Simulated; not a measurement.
# Sn3Rh3Tb3, PBE: a self-consistent calculation at fixed positions

Program: an electronic-structure code (development build), plane waves with its own PAW datasets. The cell is a known structure type with other elements put in, then strained and with its atoms displaced. It was generated, and needn't be a real material.

## Input

Lengths are in Å, energies in eV and positions fractional. Keys for the starting density, mixing and convergence are left out.

```yaml
crystal:
  lattice:
    - [3.7701, 6.571191, -0.064927]
    - [-3.811032, 6.594824, -0.020998]
    - [-0.021956, -0.024795, 3.785803]
  atoms:
    - { symbol: Sn, position: [0.75108, 0.258043, 0.513821] }
    - { symbol: Sn, position: [0.269654, 0.000235, 0.50229] }
    - { symbol: Sn, position: [0.005242, 0.746101, 0.516135] }
    - { symbol: Rh, position: [0.994739, 0.00405, 0.009791] }
    - { symbol: Tb, position: [0.407866, 0.597456, 0.998733] }
    - { symbol: Tb, position: [0.5812, 0.010233, 0.99902] }
    - { symbol: Tb, position: [0.003211, 0.401487, 0.995558] }
    - { symbol: Rh, position: [0.33101, 0.339044, 0.510852] }
    - { symbol: Rh, position: [0.668786, 0.665588, 0.506772] }
kpoints:
  mp_grid: { grid: [3, 3, 5], shift: [0.5, 0.0, 0.5] }
magnetization:
  spin_polarized: false
scf:
  occupations: { method: fermi_dirac }
  lower_state_search: "off"
hamiltonian:
  pseudopotentials: { kind: paw }
  xc: pbe
basis:
  ecutwfc: 420
```

## Result

- Free energy: -67104.6182 eV per cell, -7456.0687 eV per atom (its zero depends on the PAW datasets)
- Energy extrapolated to zero smearing: -67103.4036 eV per cell
- Valence electrons: 150
- k-points at the start of the run: 23
- Spin: not polarised

Electrons near each atom are the smooth valence density's integral over a sphere (radii in Å: Sn 1.40, Rh 1.40, Tb 1.40). The spheres may overlap, only waves up to 11 Å⁻¹ are summed, and the values aren't ionic charges.

| Atom | Electrons |
|---|---|
| Sn 1 | 12.41 |
| Sn 2 | 12.40 |
| Sn 3 | 12.38 |
| Rh 4 | 16.43 |
| Tb 5 | 16.94 |
| Tb 6 | 16.95 |
| Tb 7 | 16.94 |
| Rh 8 | 16.28 |
| Rh 9 | 16.26 |

Long-wave Fourier components of the smooth valence density, as its integral over the cell times exp(-iG·r), in electrons:

| h k l | d, Å | Re | Im |
|---|---|---|---|
| 0 1 0 | 6.588 | 0.10 | -1.34 |
| 1 1 0 | 6.582 | -0.19 | -1.18 |
| 1 0 0 | 6.551 | -0.75 | -1.13 |
| 1 2 0 | 3.808 | 8.91 | 8.69 |
| 1 -1 0 | 3.790 | 8.35 | 7.98 |
| 2 1 0 | 3.788 | 12.9 | -4.53 |
| 0 0 1 | 3.785 | -0.97 | 3.18 |
| 1 0 -1 | 3.301 | 6.61 | -0.08 |
| 1 1 -1 | 3.300 | 7.82 | 0.60 |
| 0 2 0 | 3.294 | 12.7 | -1.40 |
| 2 2 0 | 3.291 | 13.2 | 1.25 |
| 0 1 1 | 3.287 | 7.78 | -2.94 |
| 0 1 -1 | 3.277 | 7.27 | 0.27 |
| 2 0 0 | 3.276 | 14.8 | 2.75 |

This state isn't known to be the ground state.
